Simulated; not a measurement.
# V2F6, r2SCAN +U: a self-consistent calculation at fixed positions

Program: an electronic-structure code (development build), plane waves with its own PAW datasets. The cell matches entry 1000468 of the Crystallography Open Database, at 0.984 times its volume per atom.

## Input

Lengths are in Å, energies in eV and positions fractional. Keys for the starting density, mixing and convergence are left out.

```yaml
crystal:
  lattice:
    - [2.57012445, 1.48385897, 4.45527692]
    - [-2.57012445, 1.48385897, 4.45527692]
    - [0.0, -2.96772788, 4.45527692]
  atoms:
    - { symbol: V, position: [0.0, 0.0, 0.0], spin: 2.0 }
    - { symbol: V, position: [0.5, 0.5, 0.5], spin: -2.0 }
    - { symbol: F, position: [0.6501, 0.8499, 0.25] }
    - { symbol: F, position: [0.25, 0.6501, 0.8499] }
    - { symbol: F, position: [0.8499, 0.25, 0.6501] }
    - { symbol: F, position: [0.3499, 0.1501, 0.75] }
    - { symbol: F, position: [0.75, 0.3499, 0.1501] }
    - { symbol: F, position: [0.1501, 0.75, 0.3499] }
kpoints:
  mp_grid: { grid: [4, 4, 4], shift: [0.5, 0.5, 0.5] }
magnetization:
  spin_polarized: true
scf:
  occupations: { method: fermi_dirac }
hamiltonian:
  pseudopotentials: { kind: paw }
  xc: r2scan
  hubbard: { projectors: atomic, sites: [{ species: V, l: d, u_eff: 2.31 }] }
basis:
  ecutwfc: 500
```

## Result

- Free energy: -10698.1882 eV per cell, -1337.2735 eV per atom (its zero depends on the PAW datasets)
- Energy extrapolated to zero smearing: -10698.1882 eV per cell
- Valence electrons: 68
- k-points at the start of the run: 12
- Spin: collinear
- Total spin moment of the cell: about 0.0 μB

Electrons near each atom are the smooth valence density's integral over a sphere (radii in Å: V 1.40, F 0.96). The spheres may overlap, only waves up to 11 Å⁻¹ are summed, and the values aren't ionic charges. The spin moments are the program's own, from other spheres that don't overlap.

| Atom | Electrons | Spin moment, μB |
|---|---|---|
| V 1 | 12.91 | 1.53 |
| V 2 | 12.92 | -1.53 |
| F 3 | 6.80 | 0.00 |
| F 4 | 6.80 | 0.00 |
| F 5 | 6.80 | 0.00 |
| F 6 | 6.80 | 0.00 |
| F 7 | 6.80 | 0.00 |
| F 8 | 6.80 | 0.00 |

Long-wave Fourier components of the smooth valence density, as its integral over the cell times exp(-iG·r), in electrons:

| h k l | d, Å | Re | Im |
|---|---|---|---|
| 1 0 1 | 3.705 | 25.8 | 0.00 |
| 0 1 1 | 3.705 | 25.8 | 0.00 |
| 1 1 0 | 3.705 | 25.8 | 0.00 |
| 2 1 1 | 2.672 | 8.73 | 0.00 |
| 1 1 2 | 2.672 | 8.73 | 0.00 |
| 1 2 1 | 2.672 | 8.73 | 0.00 |
| 0 1 -1 | 2.570 | 1.39 | 0.00 |
| 1 0 -1 | 2.570 | 1.39 | 0.00 |
| 1 -1 0 | 2.570 | 1.39 | 0.00 |
| 2 2 2 | 2.228 | -13.8 | 0.00 |
| 2 0 1 | 2.226 | -18.9 | 0.00 |
| 1 0 2 | 2.226 | 18.9 | 0.00 |
| 1 2 0 | 2.226 | -18.9 | 0.00 |
| 2 1 0 | 2.226 | 18.9 | 0.00 |

This state isn't known to be the ground state.
